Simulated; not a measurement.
# PbBa3O, PBE: a self-consistent calculation at fixed positions

Program: an electronic-structure code (development build), plane waves with its own PAW datasets. The cell is strained, with displaced atoms. It was generated, and needn't be a real material.

## Input

Lengths are in Å, energies in eV and positions fractional. Keys for the starting density, mixing and convergence are left out.

```yaml
crystal:
  lattice:
    - [5.604062, 0.143441, -0.121157]
    - [0.143441, 5.603313, -0.077738]
    - [-0.121157, -0.077738, 5.585353]
  atoms:
    - { symbol: Pb, position: [0.026114, 0.97527, 0.981777] }
    - { symbol: Ba, position: [0.000456, 0.504943, 0.498001] }
    - { symbol: Ba, position: [0.487038, 0.016337, 0.512895] }
    - { symbol: Ba, position: [0.49043, 0.507596, 0.99001] }
    - { symbol: O, position: [0.503194, 0.495474, 0.503748] }
kpoints:
  mp_grid: { grid: [3, 3, 3], shift: [0.0, 0.0, 0.5] }
magnetization:
  spin_polarized: false
scf:
  occupations: { method: fermi_dirac, width: 0.1158 }
  lower_state_search: "off"
hamiltonian:
  pseudopotentials: { kind: paw }
  xc: pbe
basis:
  ecutwfc: 420
```

## Result

- Free energy: -30326.7580 eV per cell, -6065.3516 eV per atom (its zero depends on the PAW datasets)
- Energy extrapolated to zero smearing: -30326.7354 eV per cell
- Valence electrons: 50
- k-points at the start of the run: 14
- Spin: not polarised

Electrons near each atom are the smooth valence density's integral over a sphere (radii in Å: Pb 1.40, Ba 1.40, O 0.95). The spheres may overlap, only waves up to 11 Å⁻¹ are summed, and the values aren't ionic charges.

| Atom | Electrons |
|---|---|
| Pb 1 | 12.06 |
| Ba 2 | 7.37 |
| Ba 3 | 7.38 |
| Ba 4 | 7.38 |
| O 5 | 5.56 |

Long-wave Fourier components of the smooth valence density, as its integral over the cell times exp(-iG·r), in electrons:

| h k l | d, Å | Re | Im |
|---|---|---|---|
| 0 1 0 | 5.596 | -1.13 | 1.47 |
| 1 0 0 | 5.595 | -1.10 | -2.80 |
| 0 0 1 | 5.580 | -1.05 | 2.38 |
| 1 1 0 | 4.060 | 9.88 | 0.32 |
| 1 0 -1 | 4.037 | 9.39 | -1.72 |
| 0 1 -1 | 4.004 | 9.83 | 1.14 |
| 0 1 1 | 3.901 | 9.44 | 3.30 |
| 1 0 1 | 3.870 | 9.70 | -1.35 |
| 1 -1 0 | 3.861 | 9.23 | -3.73 |
| 1 1 -1 | 3.363 | 15.7 | -1.35 |
| 1 1 1 | 3.208 | 14.6 | 0.73 |
| 1 -1 -1 | 3.192 | 13.6 | -2.00 |
| 1 -1 1 | 3.159 | 14.0 | -0.09 |
| 0 2 0 | 2.798 | 19.8 | 1.28 |

This state isn't known to be the ground state.
